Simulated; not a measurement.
# HgSe, PBEsol: a self-consistent calculation at fixed positions

Program: an electronic-structure code (development build), plane waves with its own PAW datasets. The cell matches entry 1011199 of the Crystallography Open Database, at 1.000 times its volume per atom.

## Input

Lengths are in Å, energies in eV and positions fractional. Keys for the starting density, mixing and convergence are left out.

```yaml
crystal:
  lattice:
    - [0.0, 3.020541, 3.020541]
    - [3.020541, 0.0, 3.020541]
    - [3.020541, 3.020541, 0.0]
  atoms:
    - { symbol: Hg, position: [0.0, 0.0, 0.0] }
    - { symbol: Se, position: [0.25, 0.25, 0.25] }
kpoints:
  mp_grid: { grid: [5, 5, 5], shift: [0.0, 0.0, 0.0] }
magnetization:
  spin_polarized: false
scf:
  occupations: { method: fermi_dirac, width: 0.0516 }
  lower_state_search: "off"
hamiltonian:
  pseudopotentials: { kind: paw }
  xc: pbesol
basis:
  ecutwfc: 420
```

## Result

- Free energy: -19092.5871 eV per cell, -9546.2935 eV per atom (its zero depends on the PAW datasets)
- Energy extrapolated to zero smearing: -19092.5863 eV per cell
- Valence electrons: 36
- k-points at the start of the run: 10
- Spin: not polarised

Electrons near each atom are the smooth valence density's integral over a sphere (radii in Å: Hg 1.40, Se 1.40). The spheres may overlap, only waves up to 11 Å⁻¹ are summed, and the values aren't ionic charges.

| Atom | Electrons |
|---|---|
| Hg 1 | 18.68 |
| Se 2 | 15.08 |

Long-wave Fourier components of the smooth valence density, as its integral over the cell times exp(-iG·r), in electrons:

| h k l | d, Å | Re | Im |
|---|---|---|---|
| 0 0 1 | 3.488 | 13.9 | -11.9 |
| 0 1 0 | 3.488 | 13.9 | -11.9 |
| 1 0 0 | 3.488 | 13.9 | -11.9 |
| 1 1 1 | 3.488 | 13.9 | 11.9 |
| 0 1 1 | 3.021 | 1.64 | 0.00 |
| 1 0 1 | 3.021 | 1.64 | 0.00 |
| 1 1 0 | 3.021 | 1.64 | 0.00 |
| 0 1 -1 | 2.136 | 16.9 | 0.00 |
| 1 0 -1 | 2.136 | 16.9 | 0.00 |
| 1 1 2 | 2.136 | 16.9 | 0.00 |
| 1 2 1 | 2.136 | 16.9 | 0.00 |
| 1 -1 0 | 2.136 | 16.9 | 0.00 |
| 2 1 1 | 2.136 | 16.9 | 0.00 |
| 0 1 2 | 1.821 | 6.59 | 7.04 |

This state isn't known to be the ground state.
